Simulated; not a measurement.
# S6Tl2As2Sn, r2SCAN: a self-consistent calculation at fixed positions

Program: an electronic-structure code (development build), plane waves with its own PAW datasets. The cell is a crystal's, with a point defect. It was generated, and needn't be a real material. It carries a charge of +2 e.

## Input

Lengths are in Å, energies in eV and positions fractional. Keys for the starting density, mixing and convergence are left out.

```yaml
crystal:
  lattice:
    - [6.692909, -0.104984, 0.050974]
    - [-3.437374, 5.68157, -0.077901]
    - [0.054667, -0.064907, 7.039378]
  atoms:
    - { symbol: S, position: [0.013789, 0.005159, 0.997668] }
    - { symbol: Tl, position: [0.327036, 0.667506, 0.380434] }
    - { symbol: Tl, position: [0.662026, 0.343671, 0.614988] }
    - { symbol: As, position: [0.328655, 0.669025, 0.919689] }
    - { symbol: As, position: [0.675682, 0.332831, 0.063547] }
    - { symbol: S, position: [0.220964, 0.348365, 0.765435] }
    - { symbol: S, position: [0.678038, 0.890239, 0.769738] }
    - { symbol: Sn, position: [0.135642, 0.790618, 0.771345] }
    - { symbol: S, position: [0.808843, 0.672005, 0.224145] }
    - { symbol: S, position: [0.320459, 0.12623, 0.23734] }
    - { symbol: S, position: [0.864521, 0.209116, 0.228603] }
kpoints:
  mp_grid: { grid: [3, 3, 3], shift: [0.5, 0.0, 0.0] }
magnetization:
  spin_polarized: false
scf:
  occupations: { method: fermi_dirac }
  lower_state_search: "off"
hamiltonian:
  pseudopotentials: { kind: paw }
  xc: r2scan
total_charge: 2
basis:
  ecutwfc: 500
```

## Result

- Free energy: -44131.3048 eV per cell, -4011.9368 eV per atom (its zero depends on the PAW datasets)
- Energy extrapolated to zero smearing: -44131.2372 eV per cell
- Valence electrons: 104
- k-points at the start of the run: 14
- Spin: not polarised

Electrons near each atom are the smooth valence density's integral over a sphere (radii in Å: S 1.32, Tl 1.40, As 1.40, Sn 1.40). The spheres may overlap, only waves up to 11 Å⁻¹ are summed, and the values aren't ionic charges.

| Atom | Electrons |
|---|---|
| S 1 | 5.07 |
| Tl 2 | 11.06 |
| Tl 3 | 11.08 |
| As 4 | 14.59 |
| As 5 | 14.15 |
| S 6 | 5.25 |
| S 7 | 5.13 |
| Sn 8 | 12.39 |
| S 9 | 5.16 |
| S 10 | 5.08 |
| S 11 | 5.17 |

Long-wave Fourier components of the smooth valence density, as the integral over the cell of the density times exp(-iG·r), in electrons:

| h k l | d, Å | Re | Im |
|---|---|---|---|
| 0 0 1 | 7.038 | 17.5 | 8.18 |
| 1 -1 0 | 5.832 | -19.8 | -6.44 |
| 1 0 0 | 5.672 | -8.73 | -5.98 |
| 0 1 0 | 5.626 | -13.2 | 6.93 |
| 1 -1 1 | 4.541 | -0.99 | -4.12 |
| 1 -1 -1 | 4.442 | -1.86 | 2.73 |
| 0 1 -1 | 4.434 | 12.1 | -0.14 |
| 1 0 1 | 4.424 | 11.5 | 2.61 |
| 1 0 -1 | 4.409 | -7.65 | -2.44 |
| 0 1 1 | 4.356 | -9.84 | 1.14 |
| 0 0 2 | 3.519 | -6.43 | 3.01 |
| 2 -1 0 | 3.345 | 26.8 | -1.00 |
| 1 -2 0 | 3.317 | 27.0 | 3.81 |
| 1 1 0 | 3.228 | 37.9 | 3.00 |

This state isn't known to be the ground state.
